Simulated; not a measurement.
# P2Cu, B3LYP: a self-consistent calculation at fixed positions

Program: an electronic-structure code (development build), plane waves with its own PAW datasets. The cell is a known structure type with other elements put in, then strained and with its atoms displaced. It was generated, and needn't be a real material.

## Input

Lengths are in Å, energies in eV and positions fractional. Keys for the starting density, mixing and convergence are left out.

```yaml
crystal:
  lattice:
    - [2.91007, 0.004388, -0.0016]
    - [0.004388, 2.892331, 0.023596]
    - [-0.0033, 0.048684, 5.954475]
  atoms:
    - { symbol: P, position: [0.575056, 0.489411, 0.290911], spin: 0.0 }
    - { symbol: P, position: [0.454659, 0.469893, 0.696715], spin: 0.0 }
    - { symbol: Cu, position: [0.999492, 0.983103, 0.994808], spin: 1.0 }
kpoints:
  mp_grid: { grid: [4, 4, 2], shift: [0, 0, 0] }
magnetization:
  spin_polarized: true
scf:
  occupations: { method: fermi_dirac }
hamiltonian:
  pseudopotentials: { kind: paw }
  xc: b3lyp
basis:
  ecutwfc: 420
```

## Result

The hybrid ran on the mesh above. Its free energy and density were then corrected to a 6×6×3 mesh, by adding the change that a BLYP run showed between the two meshes.

- Free energy: -8150.2309 eV per cell, -2716.7436 eV per atom (its zero depends on the PAW datasets)
- Valence electrons: 29
- k-points at the start of the run: 20
- Spin: collinear
- Total spin moment of the cell: about 0.2 μB

Electrons near each atom are the smooth valence density's integral over a sphere (radii in Å: P 1.39, Cu 1.40). The spheres may overlap, only waves up to 11 Å⁻¹ are summed, and the values aren't ionic charges. The spin moments are the program's own, from other spheres that don't overlap.

| Atom | Electrons | Spin moment, μB |
|---|---|---|
| P 1 | 4.24 | 0.05 |
| P 2 | 4.22 | 0.05 |
| Cu 3 | 18.42 | 0.03 |

Long-wave Fourier components of the smooth valence density, as its integral over the cell times exp(-iG·r), in electrons:

| h k l | d, Å | Re | Im |
|---|---|---|---|
| 0 0 1 | 5.954 | 15.4 | 0.49 |
| 0 0 2 | 2.977 | 11.7 | 0.73 |
| 1 0 0 | 2.910 | 11.4 | 0.33 |
| 0 1 0 | 2.892 | 11.2 | 1.12 |
| 0 1 1 | 2.618 | 14.4 | 2.03 |
| 1 0 -1 | 2.616 | 13.5 | -0.37 |
| 1 0 1 | 2.613 | 15.1 | 0.42 |
| 0 1 -1 | 2.585 | 14.1 | 1.04 |
| 0 1 2 | 2.091 | 12.4 | 2.16 |
| 1 0 -2 | 2.082 | 12.6 | -0.87 |
| 1 0 2 | 2.080 | 12.2 | 0.80 |
| 0 1 -2 | 2.058 | 12.4 | 0.51 |
| 1 1 0 | 2.054 | 12.4 | 1.31 |
| 1 -1 0 | 2.048 | 12.3 | -1.36 |

This state isn't known to be the ground state.
